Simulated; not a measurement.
# Ga8Ca3Al8, PBE: a self-consistent calculation at fixed positions

Program: an electronic-structure code (development build), plane waves with its own PAW datasets. The cell is a crystal's, with a point defect. It was generated, and needn't be a real material.

## Input

Lengths are in Å, energies in eV and positions fractional. Keys for the starting density, mixing and convergence are left out.

```yaml
crystal:
  lattice:
    - [-2.132689, 2.042507, 5.498122]
    - [8.602104, 0.008948, 0.024235]
    - [0.008948, 8.680477, -0.194773]
  atoms:
    - { symbol: Ga, position: [0.772943, 0.190052, 0.305575] }
    - { symbol: Ga, position: [0.78044, 0.705978, 0.26397] }
    - { symbol: Ga, position: [0.799773, 0.206644, 0.799569] }
    - { symbol: Ga, position: [0.74856, 0.674904, 0.816469] }
    - { symbol: Ga, position: [0.24962, 0.333046, 0.191486] }
    - { symbol: Ga, position: [0.231966, 0.801861, 0.217537] }
    - { symbol: Ga, position: [0.217854, 0.302585, 0.689666] }
    - { symbol: Ga, position: [0.221384, 0.813697, 0.680554] }
    - { symbol: Ca, position: [0.005004, 0.011385, 0.990306] }
    - { symbol: Ca, position: [0.026964, 0.537961, 0.975129] }
    - { symbol: Ca, position: [0.012069, 0.494635, 0.497237] }
    - { symbol: Al, position: [0.475287, 0.128906, 0.637597] }
    - { symbol: Al, position: [0.457885, 0.606777, 0.641808] }
    - { symbol: Al, position: [0.510241, 0.147126, 0.133565] }
    - { symbol: Al, position: [0.510297, 0.613527, 0.127114] }
    - { symbol: Al, position: [0.493806, 0.357402, 0.861309] }
    - { symbol: Al, position: [0.462014, 0.854326, 0.889577] }
    - { symbol: Al, position: [0.508553, 0.369838, 0.368594] }
    - { symbol: Al, position: [0.503195, 0.871668, 0.374914] }
kpoints:
  mp_grid: { grid: [3, 3, 3], shift: [0.0, 0.0, 0.5] }
magnetization:
  spin_polarized: false
scf:
  occupations: { method: fermi_dirac }
  lower_state_search: "off"
hamiltonian:
  pseudopotentials: { kind: paw }
  xc: pbe
basis:
  ecutwfc: 420
```

## Result

- Free energy: -40017.4409 eV per cell, -2106.1811 eV per atom (its zero depends on the PAW datasets)
- Energy extrapolated to zero smearing: -40017.3364 eV per cell
- Valence electrons: 158
- k-points at the start of the run: 14
- Spin: not polarised

Electrons near each atom are the smooth valence density's integral over a sphere (radii in Å: Ga 1.40, Ca 1.40, Al 1.40). The spheres may overlap, only waves up to 11 Å⁻¹ are summed, and the values aren't ionic charges.

| Atom | Electrons |
|---|---|
| Ga 1 | 12.14 |
| Ga 2 | 12.21 |
| Ga 3 | 12.14 |
| Ga 4 | 12.15 |
| Ga 5 | 12.23 |
| Ga 6 | 12.13 |
| Ga 7 | 12.35 |
| Ga 8 | 12.14 |
| Ca 9 | 8.39 |
| Ca 10 | 8.46 |
| Ca 11 | 8.43 |
| Al 12 | 2.04 |
| Al 13 | 2.05 |
| Al 14 | 2.02 |
| Al 15 | 2.29 |
| Al 16 | 2.12 |
| Al 17 | 1.98 |
| Al 18 | 2.07 |
| Al 19 | 2.09 |

Long-wave Fourier components of the smooth valence density, as its integral over the cell times exp(-iG·r), in electrons:

| h k l | d, Å | Re | Im |
|---|---|---|---|
| 0 0 1 | 8.205 | 9.75 | 0.08 |
| 0 1 0 | 8.036 | -11.8 | 0.80 |
| 0 1 1 | 6.115 | 8.03 | 2.41 |
| 1 -1 0 | 5.593 | -7.09 | 2.20 |
| 1 0 0 | 5.549 | 22.2 | -3.52 |
| 1 0 1 | 5.508 | 7.56 | 8.69 |
| 0 1 -1 | 5.429 | 0.18 | 4.42 |
| 1 -1 1 | 5.267 | 13.2 | -1.18 |
| 1 -1 -1 | 4.167 | 12.3 | -1.26 |
| 0 0 2 | 4.103 | -46.2 | -0.73 |
| 1 1 1 | 4.054 | 12.0 | 0.58 |
| 1 0 -1 | 4.026 | 4.57 | 0.95 |
| 0 2 0 | 4.018 | -41.5 | -0.93 |
| 1 -2 0 | 4.003 | -43.4 | 0.08 |

This state isn't known to be the ground state.
